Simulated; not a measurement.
# O10La3Re2, PBEsol: a self-consistent calculation at fixed positions

Program: an electronic-structure code (development build), plane waves with its own PAW datasets. The cell matches entry 1530887 of the Crystallography Open Database, at 1.031 times its volume per atom.

## Input

Lengths are in Å, energies in eV and positions fractional. Keys for the starting density, mixing and convergence are left out.

```yaml
crystal:
  lattice:
    - [3.990706, 3.973027, 0.0]
    - [3.990706, -3.973027, 0.0]
    - [3.087466, 0.0, -6.49049]
  atoms:
    - { symbol: O, position: [0.6754, 0.6754, 0.5267] }
    - { symbol: O, position: [0.3246, 0.3246, 0.4733] }
    - { symbol: O, position: [0.9037, 0.9037, 0.7189] }
    - { symbol: O, position: [0.0963, 0.0963, 0.2811] }
    - { symbol: La, position: [0.25651, 0.74349, 0.5] }
    - { symbol: La, position: [0.74349, 0.25651, 0.5] }
    - { symbol: O, position: [0.4013, 0.8717, 0.7878] }
    - { symbol: O, position: [0.1283, 0.5987, 0.2122] }
    - { symbol: O, position: [0.5987, 0.1283, 0.2122] }
    - { symbol: O, position: [0.8717, 0.4013, 0.7878] }
    - { symbol: La, position: [0.0, 0.0, 0.0] }
    - { symbol: Re, position: [0.63546, 0.63546, 0.82572] }
    - { symbol: Re, position: [0.36454, 0.36454, 0.17428] }
    - { symbol: O, position: [0.6455, 0.6455, 0.0978] }
    - { symbol: O, position: [0.3545, 0.3545, 0.9022] }
kpoints:
  mp_grid: { grid: [4, 4, 3], shift: [0.0, 0.0, 0.0] }
magnetization:
  spin_polarized: false
scf:
  occupations: { method: fermi_dirac }
  lower_state_search: "off"
hamiltonian:
  pseudopotentials: { kind: paw }
  xc: pbesol
basis:
  ecutwfc: 420
```

## Result

- Free energy: -45581.3020 eV per cell, -3038.7535 eV per atom (its zero depends on the PAW datasets)
- Energy extrapolated to zero smearing: -45581.2387 eV per cell
- Valence electrons: 123
- k-points at the start of the run: 17
- Spin: not polarised

Electrons near each atom are the smooth valence density's integral over a sphere (radii in Å: O 0.95, La 1.40, Re 1.40). The spheres may overlap, only waves up to 11 Å⁻¹ are summed, and the values aren't ionic charges.

| Atom | Electrons |
|---|---|
| O 1 | 5.67 |
| O 2 | 5.67 |
| O 3 | 5.74 |
| O 4 | 5.74 |
| La 5 | 8.15 |
| La 6 | 8.15 |
| O 7 | 5.69 |
| O 8 | 5.69 |
| O 9 | 5.69 |
| O 10 | 5.69 |
| La 11 | 8.12 |
| Re 12 | 14.59 |
| Re 13 | 14.59 |
| O 14 | 5.68 |
| O 15 | 5.68 |

Long-wave Fourier components of the smooth valence density, as its integral over the cell times exp(-iG·r), in electrons:

| h k l | d, Å | Re | Im |
|---|---|---|---|
| 0 0 1 | 6.490 | 4.32 | 0.00 |
| 0 1 0 | 5.338 | -12.8 | 0.00 |
| 1 0 0 | 5.338 | -12.8 | 0.00 |
| 0 1 1 | 4.971 | -21.4 | 0.00 |
| 1 0 1 | 4.971 | -21.4 | 0.00 |
| 1 -1 0 | 3.973 | 25.2 | 0.00 |
| 1 1 1 | 3.953 | 19.3 | 0.00 |
| 1 1 0 | 3.604 | 5.66 | 0.00 |
| 0 1 -1 | 3.599 | 14.0 | 0.00 |
| 1 0 -1 | 3.599 | 14.0 | 0.00 |
| 1 -1 1 | 3.389 | 14.6 | 0.00 |
| 1 -1 -1 | 3.389 | 14.6 | 0.00 |
| 0 1 2 | 3.274 | -0.84 | 0.00 |
| 1 0 2 | 3.274 | -0.84 | 0.00 |

This state isn't known to be the ground state.
